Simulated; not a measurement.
# Sb4Pd2Nd2, PBE: a self-consistent calculation at fixed positions

Program: an electronic-structure code (development build), plane waves with its own PAW datasets. The cell matches entry 1526716 of the Crystallography Open Database, at 0.983 times its volume per atom.

## Input

Lengths are in Å, energies in eV and positions fractional. Keys for the starting density, mixing and convergence are left out.

```yaml
crystal:
  lattice:
    - [4.41445815, 0.0, 0.0]
    - [0.0, 4.41445815, 0.0]
    - [0.0, 0.0, 9.64748012]
  atoms:
    - { symbol: Sb, position: [0.75, 0.25, 0.5] }
    - { symbol: Sb, position: [0.25, 0.75, 0.5] }
    - { symbol: Pd, position: [0.75, 0.25, 0.0], spin: 1.0 }
    - { symbol: Pd, position: [0.25, 0.75, 0.0], spin: -1.0 }
    - { symbol: Nd, position: [0.25, 0.25, 0.2546], spin: 3.0 }
    - { symbol: Nd, position: [0.75, 0.75, 0.7454], spin: -3.0 }
    - { symbol: Sb, position: [0.25, 0.25, 0.6545] }
    - { symbol: Sb, position: [0.75, 0.75, 0.3455] }
kpoints:
  mp_grid: { grid: [4, 4, 2], shift: [0.0, 0.0, 0.5] }
magnetization:
  spin_polarized: true
scf:
  occupations: { method: fermi_dirac }
hamiltonian:
  pseudopotentials: { kind: paw }
  xc: pbe
basis:
  ecutwfc: 420
```

## Result

- Free energy: -54541.0712 eV per cell, -6817.6339 eV per atom (its zero depends on the PAW datasets)
- Energy extrapolated to zero smearing: -54540.8734 eV per cell
- Valence electrons: 124
- k-points at the start of the run: 16 (the crystal's symmetry wasn't imposed)
- Spin: collinear
- Total spin moment of the cell: about 0.0 μB

Electrons near each atom are the smooth valence density's integral over a sphere (radii in Å: Sb 1.40, Pd 1.40, Nd 1.40). The spheres may overlap, only waves up to 11 Å⁻¹ are summed, and the values aren't ionic charges. The spin moments are the program's own, from other spheres that don't overlap.

| Atom | Electrons | Spin moment, μB |
|---|---|---|
| Sb 1 | 13.62 | 0.00 |
| Sb 2 | 13.62 | 0.00 |
| Pd 3 | 16.99 | 0.00 |
| Pd 4 | 16.99 | 0.00 |
| Nd 5 | 11.64 | 3.33 |
| Nd 6 | 11.64 | -3.33 |
| Sb 7 | 13.48 | 0.01 |
| Sb 8 | 13.48 | -0.01 |

Long-wave Fourier components of the smooth valence density, as its integral over the cell times exp(-iG·r), in electrons:

| h k l | d, Å | Re | Im |
|---|---|---|---|
| 0 0 1 | 9.648 | -10.3 | 0.00 |
| 0 0 2 | 4.824 | 25.4 | 0.00 |
| 0 1 1 | 4.014 | 0.23 | 0.00 |
| 0 1 -1 | 4.014 | -0.23 | 0.00 |
| 1 0 1 | 4.014 | 0.23 | 0.00 |
| 1 0 -1 | 4.014 | -0.23 | 0.00 |
| 0 1 2 | 3.257 | -16.6 | 0.00 |
| 0 1 -2 | 3.257 | 16.6 | 0.00 |
| 1 0 2 | 3.257 | -16.6 | 0.00 |
| 1 0 -2 | 3.257 | 16.6 | 0.00 |
| 0 0 3 | 3.216 | 25.5 | 0.00 |
| 1 1 0 | 3.122 | 10.1 | 0.00 |
| 1 -1 0 | 3.122 | -10.1 | 0.00 |
| 1 1 1 | 2.970 | 15.8 | 0.00 |

This state isn't known to be the ground state. An open f shell has many self-consistent states, and a run often ends in a higher one.
